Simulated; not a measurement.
# GdO, PBE with spin-orbit coupling: a self-consistent calculation at fixed positions

Program: an electronic-structure code (development build), plane waves with its own PAW datasets. The cell is a known structure type with other elements put in, at an estimated volume. It was generated, and needn't be a real material.

## Input

Lengths are in Å, energies in eV and positions fractional. Keys for the starting density, mixing and convergence are left out.

```yaml
crystal:
  lattice:
    - [0.0, 2.535018, 2.535018]
    - [2.535018, 0.0, 2.535018]
    - [2.535018, 2.535018, 0.0]
  atoms:
    - { symbol: Gd, position: [0.0, 0.0, 0.0], spin: 7, spin_axis: [0.70711, 0.70711, 0.0] }
    - { symbol: O, position: [0.5, 0.5, 0.5] }
kpoints:
  mp_grid: { grid: [6, 6, 6], shift: [0.0, 0.0, 0.0] }
magnetization:
  noncollinear: true
  spin_orbit: true
scf:
  occupations: { method: cold, width: 0.1573 }
hamiltonian:
  pseudopotentials: { kind: paw_fr }
  xc: pbe
basis:
  ecutwfc: 420
```

## Result

- Free energy: -9912.7894 eV per cell, -4956.3947 eV per atom (its zero depends on the PAW datasets)
- Energy extrapolated to zero smearing: -9912.7913 eV per cell
- Valence electrons: 24
- k-points at the start of the run: 46
- Spin: spinor wavefunctions
- Total spin moment of the cell: about (4.9, 4.9, 0.0) μB

Electrons near each atom are the smooth valence density's integral over a sphere (radii in Å: Gd 1.40, O 0.95). The spheres may overlap, only waves up to 11 Å⁻¹ are summed, and the values aren't ionic charges. The spin moments are the program's own, under a smooth weight round each atom that overlaps its neighbours', so an atom can show some of a neighbour's spin and they needn't add up to the total.

| Atom | Electrons | Spin moment (x, y, z), μB |
|---|---|---|
| Gd 1 | 15.81 | 4.61, 4.61, 0.00 |
| O 2 | 5.60 | 0.06, 0.06, 0.00 |

Long-wave Fourier components of the smooth valence density, as its integral over the cell times exp(-iG·r), in electrons:

| h k l | d, Å | Re | Im |
|---|---|---|---|
| 0 0 1 | 2.927 | 5.83 | 0.00 |
| 0 1 0 | 2.927 | 5.83 | 0.00 |
| 1 0 0 | 2.927 | 5.83 | 0.00 |
| 1 1 1 | 2.927 | 5.83 | 0.00 |
| 0 1 1 | 2.535 | 12.8 | 0.00 |
| 1 0 1 | 2.535 | 12.8 | 0.00 |
| 1 1 0 | 2.535 | 12.8 | 0.00 |
| 0 1 -1 | 1.792 | 7.92 | 0.00 |
| 1 0 -1 | 1.792 | 7.92 | 0.00 |
| 1 1 2 | 1.792 | 7.92 | 0.00 |
| 1 2 1 | 1.792 | 7.92 | 0.00 |
| 1 -1 0 | 1.792 | 7.92 | 0.00 |
| 2 1 1 | 1.792 | 7.92 | 0.00 |
| 0 1 2 | 1.529 | 1.99 | 0.00 |

This state isn't known to be the ground state.
